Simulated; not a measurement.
# Ca2Ni2Ge2H2, r2SCAN: a self-consistent calculation at fixed positions

Program: an electronic-structure code (development build), plane waves with its own PAW datasets. The cell is strained, with displaced atoms. It was generated, and needn't be a real material.

## Input

Lengths are in Å, energies in eV and positions fractional. Keys for the starting density, mixing and convergence are left out.

```yaml
crystal:
  lattice:
    - [4.002944, -0.021784, 0.052989]
    - [-0.021784, 3.963115, -0.025266]
    - [0.102769, -0.049002, 7.478309]
  atoms:
    - { symbol: Ca, position: [0.302887, 0.275197, 0.156992] }
    - { symbol: Ca, position: [0.687976, 0.801048, 0.869408] }
    - { symbol: Ni, position: [0.770424, 0.272212, 0.508685] }
    - { symbol: Ni, position: [0.247125, 0.70895, 0.50552] }
    - { symbol: Ge, position: [0.26924, 0.210493, 0.658943] }
    - { symbol: Ge, position: [0.723542, 0.788977, 0.361522] }
    - { symbol: H, position: [0.744024, 0.234926, 0.000906] }
    - { symbol: H, position: [0.24529, 0.77226, 0.996822] }
kpoints:
  mp_grid: { grid: [5, 5, 3], shift: [0.0, 0.0, 0.5] }
magnetization:
  spin_polarized: false
scf:
  occupations: { method: fermi_dirac }
  lower_state_search: "off"
hamiltonian:
  pseudopotentials: { kind: paw }
  xc: r2scan
basis:
  ecutwfc: 500
```

## Result

- Free energy: -23975.2243 eV per cell, -2996.9030 eV per atom (its zero depends on the PAW datasets)
- Energy extrapolated to zero smearing: -23975.1677 eV per cell
- Valence electrons: 86
- k-points at the start of the run: 38
- Spin: not polarised

Electrons near each atom are the smooth valence density's integral over a sphere (radii in Å: Ca 1.40, Ni 1.38, Ge 1.40, H 0.66). The spheres may overlap, only waves up to 11 Å⁻¹ are summed, and the values aren't ionic charges.

| Atom | Electrons |
|---|---|
| Ca 1 | 8.48 |
| Ca 2 | 8.56 |
| Ni 3 | 18.04 |
| Ni 4 | 18.05 |
| Ge 5 | 13.31 |
| Ge 6 | 13.39 |
| H 7 | 0.71 |
| H 8 | 0.70 |

Long-wave Fourier components of the smooth valence density, as its integral over the cell times exp(-iG·r), in electrons:

| h k l | d, Å | Re | Im |
|---|---|---|---|
| 0 0 1 | 7.476 | -36.8 | 1.64 |
| 1 0 0 | 4.002 | -5.87 | -0.32 |
| 0 1 0 | 3.963 | 0.74 | -0.61 |
| 0 0 2 | 3.738 | 22.1 | -1.27 |
| 1 0 1 | 3.568 | 4.10 | 0.13 |
| 0 1 -1 | 3.520 | -3.35 | -2.39 |
| 1 0 -1 | 3.489 | -10.3 | -0.54 |
| 0 1 1 | 3.483 | 10.8 | 2.20 |
| 1 -1 0 | 2.831 | -1.09 | 5.87 |
| 1 1 0 | 2.801 | -1.49 | 1.80 |
| 1 0 2 | 2.769 | -22.7 | 2.59 |
| 0 1 -2 | 2.736 | 20.9 | 0.61 |
| 0 1 2 | 2.702 | -32.7 | 6.42 |
| 1 0 -2 | 2.696 | 29.0 | 4.70 |

This state isn't known to be the ground state.
